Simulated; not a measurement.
# Ni3Li2Sn2, r2SCAN: a self-consistent calculation at fixed positions

Program: an electronic-structure code (development build), plane waves with its own PAW datasets. The cell is a crystal's, with a point defect. It was generated, and needn't be a real material.

## Input

Lengths are in Å, energies in eV and positions fractional. Keys for the starting density, mixing and convergence are left out.

```yaml
crystal:
  lattice:
    - [-3.052141, 6.077855, 3.016165]
    - [3.013566, -0.011478, 3.000547]
    - [2.997154, 3.008968, 0.004933]
  atoms:
    - { symbol: Ni, position: [0.112346, 0.388324, 0.254569] }
    - { symbol: Ni, position: [0.622312, 0.864413, 0.261908] }
    - { symbol: Ni, position: [0.354008, 0.12817, 0.756233] }
    - { symbol: Li, position: [0.265981, 0.737123, 0.523305] }
    - { symbol: Li, position: [0.743667, 0.232674, 0.480982] }
    - { symbol: Sn, position: [0.020478, 0.988913, 0.020503] }
    - { symbol: Sn, position: [0.485388, 0.494233, 0.021887] }
kpoints:
  mp_grid: { grid: [3, 5, 5], shift: [0.0, 0.5, 0.5] }
magnetization:
  spin_polarized: false
scf:
  occupations: { method: cold, width: 0.2349 }
  lower_state_search: "off"
hamiltonian:
  pseudopotentials: { kind: paw }
  xc: r2scan
basis:
  ecutwfc: 500
```

## Result

- Free energy: -30024.2531 eV per cell, -4289.1790 eV per atom (its zero depends on the PAW datasets)
- Energy extrapolated to zero smearing: -30024.2603 eV per cell
- Valence electrons: 88
- k-points at the start of the run: 38
- Spin: not polarised

Electrons near each atom are the smooth valence density's integral over a sphere (radii in Å: Ni 1.38, Li 1.40, Sn 1.40). The spheres may overlap, only waves up to 11 Å⁻¹ are summed, and the values aren't ionic charges.

| Atom | Electrons |
|---|---|
| Ni 1 | 17.74 |
| Ni 2 | 17.57 |
| Ni 3 | 17.79 |
| Li 4 | 3.14 |
| Li 5 | 2.86 |
| Sn 6 | 12.48 |
| Sn 7 | 12.50 |

Long-wave Fourier components of the smooth valence density, as its integral over the cell times exp(-iG·r), in electrons:

| h k l | d, Å | Re | Im |
|---|---|---|---|
| 1 0 0 | 7.001 | -10.0 | -15.4 |
| 1 0 1 | 3.631 | 13.1 | -12.6 |
| 0 1 1 | 3.625 | 11.6 | 11.2 |
| 0 1 0 | 3.623 | 8.70 | -8.72 |
| 2 0 0 | 3.501 | 12.9 | -15.3 |
| 1 -1 0 | 3.489 | 14.7 | 13.7 |
| 1 1 1 | 3.471 | 15.6 | 12.6 |
| 0 0 1 | 3.463 | 13.2 | -16.9 |
| 2 0 1 | 3.027 | -21.3 | -7.33 |
| 1 -1 -1 | 3.015 | -20.7 | -5.01 |
| 1 1 0 | 3.002 | -20.9 | -1.83 |
| 2 -1 0 | 2.784 | -14.2 | 4.94 |
| 2 1 1 | 2.766 | -10.5 | 4.40 |
| 1 0 -1 | 2.756 | -10.8 | 5.94 |

This state isn't known to be the ground state.
